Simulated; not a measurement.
# K2Ag2S8Tb4, PBE: a self-consistent calculation at fixed positions

Program: an electronic-structure code (development build), plane waves with its own PAW datasets. The cell is a known structure type with other elements put in, then strained and with its atoms displaced. It was generated, and needn't be a real material.

## Input

Lengths are in Å, energies in eV and positions fractional. Keys for the starting density, mixing and convergence are left out.

```yaml
crystal:
  lattice:
    - [3.980527, -0.004233, -0.007581]
    - [1.997431, -6.724589, 0.013577]
    - [0.026278, 0.035557, -13.849589]
  atoms:
    - { symbol: K, position: [0.125934, 0.775694, 0.749245] }
    - { symbol: K, position: [0.888683, 0.223636, 0.249314] }
    - { symbol: Ag, position: [0.830112, 0.32841, 0.75253] }
    - { symbol: Ag, position: [0.154127, 0.675833, 0.252067] }
    - { symbol: S, position: [0.271913, 0.468092, 0.389043] }
    - { symbol: S, position: [0.71444, 0.524651, 0.891347] }
    - { symbol: S, position: [0.738727, 0.522094, 0.605407] }
    - { symbol: S, position: [0.271563, 0.471128, 0.111129] }
    - { symbol: Tb, position: [0.348089, 0.281683, 0.936926] }
    - { symbol: Tb, position: [0.649412, 0.731713, 0.436334] }
    - { symbol: Tb, position: [0.618601, 0.738452, 0.068294] }
    - { symbol: Tb, position: [0.354436, 0.266759, 0.56594] }
    - { symbol: S, position: [0.439757, 0.134545, 0.749317] }
    - { symbol: S, position: [0.571108, 0.86454, 0.252855] }
    - { symbol: S, position: [0.005224, 0.006223, 0.003718] }
    - { symbol: S, position: [0.010101, 0.993932, 0.500927] }
kpoints:
  mp_grid: { grid: [5, 3, 2], shift: [0.5, 0.0, 0.5] }
magnetization:
  spin_polarized: false
scf:
  occupations: { method: fermi_dirac }
  lower_state_search: "off"
hamiltonian:
  pseudopotentials: { kind: paw }
  xc: pbe
basis:
  ecutwfc: 420
```

## Result

- Free energy: -65251.2541 eV per cell, -4078.2034 eV per atom (its zero depends on the PAW datasets)
- Energy extrapolated to zero smearing: -65249.6565 eV per cell
- Valence electrons: 180
- k-points at the start of the run: 15
- Spin: not polarised

Electrons near each atom are the smooth valence density's integral over a sphere (radii in Å: K 1.40, Ag 1.40, S 1.32, Tb 1.40). The spheres may overlap, only waves up to 11 Å⁻¹ are summed, and the values aren't ionic charges.

| Atom | Electrons |
|---|---|
| K 1 | 7.85 |
| K 2 | 7.85 |
| Ag 3 | 18.43 |
| Ag 4 | 18.45 |
| S 5 | 5.45 |
| S 6 | 5.51 |
| S 7 | 5.46 |
| S 8 | 5.46 |
| Tb 9 | 16.88 |
| Tb 10 | 16.87 |
| Tb 11 | 16.85 |
| Tb 12 | 16.87 |
| S 13 | 5.51 |
| S 14 | 5.55 |
| S 15 | 5.31 |
| S 16 | 5.33 |

Long-wave Fourier components of the smooth valence density, as its integral over the cell times exp(-iG·r), in electrons:

| h k l | d, Å | Re | Im |
|---|---|---|---|
| 0 0 1 | 13.849 | -0.24 | -0.65 |
| 0 0 2 | 6.925 | -0.09 | -0.34 |
| 0 1 0 | 6.722 | -24.8 | 0.03 |
| 0 1 -1 | 6.060 | -47.2 | 0.21 |
| 0 1 1 | 6.035 | 45.6 | -1.91 |
| 0 1 -2 | 4.836 | 6.80 | 1.56 |
| 0 1 2 | 4.811 | 6.88 | -2.47 |
| 0 0 3 | 4.617 | -0.57 | -0.19 |
| 1 1 0 | 3.819 | -12.7 | -0.64 |
| 0 1 -3 | 3.815 | -29.0 | 0.90 |
| 1 0 0 | 3.814 | -11.3 | -1.50 |
| 0 1 3 | 3.796 | 29.3 | -2.29 |
| 1 1 1 | 3.684 | 10.3 | 0.24 |
| 1 0 1 | 3.682 | -7.54 | -2.57 |

This state isn't known to be the ground state.
